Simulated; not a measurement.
# Hg2Cs2Cd2Se6, r2SCAN: a self-consistent calculation at fixed positions

Program: an electronic-structure code (development build), plane waves with its own PAW datasets. The cell is a known structure type with other elements put in, at an estimated volume. It was generated, and needn't be a real material.

## Input

Lengths are in Å, energies in eV and positions fractional. Keys for the starting density, mixing and convergence are left out.

```yaml
crystal:
  lattice:
    - [4.263169, 0.0, 0.0]
    - [2.131585, -7.95338, 0.0]
    - [0.0, 0.0, -11.13837]
  atoms:
    - { symbol: Hg, position: [0.0, 0.0, 0.0] }
    - { symbol: Hg, position: [0.0, 0.0, 0.5] }
    - { symbol: Cs, position: [0.74261, 0.51478, 0.75] }
    - { symbol: Cs, position: [0.25739, 0.48522, 0.25] }
    - { symbol: Cd, position: [0.45829, 0.08342, 0.75] }
    - { symbol: Cd, position: [0.54171, 0.91658, 0.25] }
    - { symbol: Se, position: [0.3798, 0.2404, 0.95469] }
    - { symbol: Se, position: [0.6202, 0.7596, 0.45469] }
    - { symbol: Se, position: [0.6202, 0.7596, 0.04531] }
    - { symbol: Se, position: [0.3798, 0.2404, 0.54531] }
    - { symbol: Se, position: [0.05976, 0.88048, 0.75] }
    - { symbol: Se, position: [0.94024, 0.11952, 0.25] }
kpoints:
  mp_grid: { grid: [5, 3, 2], shift: [0.0, 0.0, 0.0] }
magnetization:
  spin_polarized: false
scf:
  occupations: { method: fermi_dirac }
  lower_state_search: "off"
hamiltonian:
  pseudopotentials: { kind: paw }
  xc: r2scan
basis:
  ecutwfc: 500
```

## Result

- Free energy: -88439.5351 eV per cell, -7369.9613 eV per atom (its zero depends on the PAW datasets)
- Energy extrapolated to zero smearing: -88439.3917 eV per cell
- Valence electrons: 194
- k-points at the start of the run: 16
- Spin: not polarised

Electrons near each atom are the smooth valence density's integral over a sphere (radii in Å: Hg 1.40, Cs 1.40, Cd 1.40, Se 1.40). The spheres may overlap, only waves up to 11 Å⁻¹ are summed, and the values aren't ionic charges.

| Atom | Electrons |
|---|---|
| Hg 1 | 18.39 |
| Hg 2 | 18.39 |
| Cs 3 | 6.70 |
| Cs 4 | 6.70 |
| Cd 5 | 18.80 |
| Cd 6 | 18.80 |
| Se 7 | 14.92 |
| Se 8 | 14.92 |
| Se 9 | 14.92 |
| Se 10 | 14.92 |
| Se 11 | 15.00 |
| Se 12 | 15.00 |

Long-wave Fourier components of the smooth valence density, as its integral over the cell times exp(-iG·r), in electrons:

| h k l | d, Å | Re | Im |
|---|---|---|---|
| 0 1 0 | 7.953 | 80.2 | 0.00 |
| 0 1 1 | 6.473 | 13.2 | 0.00 |
| 0 1 -1 | 6.473 | -13.2 | 0.00 |
| 0 0 2 | 5.569 | 6.31 | 0.00 |
| 0 1 2 | 4.562 | -2.89 | 0.00 |
| 0 1 -2 | 4.562 | -2.89 | 0.00 |
| 1 0 0 | 4.118 | -14.1 | 0.00 |
| 1 1 0 | 4.118 | -14.1 | 0.00 |
| 0 2 0 | 3.977 | 6.00 | 0.00 |
| 1 0 1 | 3.862 | 18.0 | 0.00 |
| 1 0 -1 | 3.862 | -18.0 | 0.00 |
| 1 1 1 | 3.862 | -18.0 | 0.00 |
| 1 1 -1 | 3.862 | 18.0 | 0.00 |
| 0 2 1 | 3.745 | 5.00 | 0.00 |

This state isn't known to be the ground state.
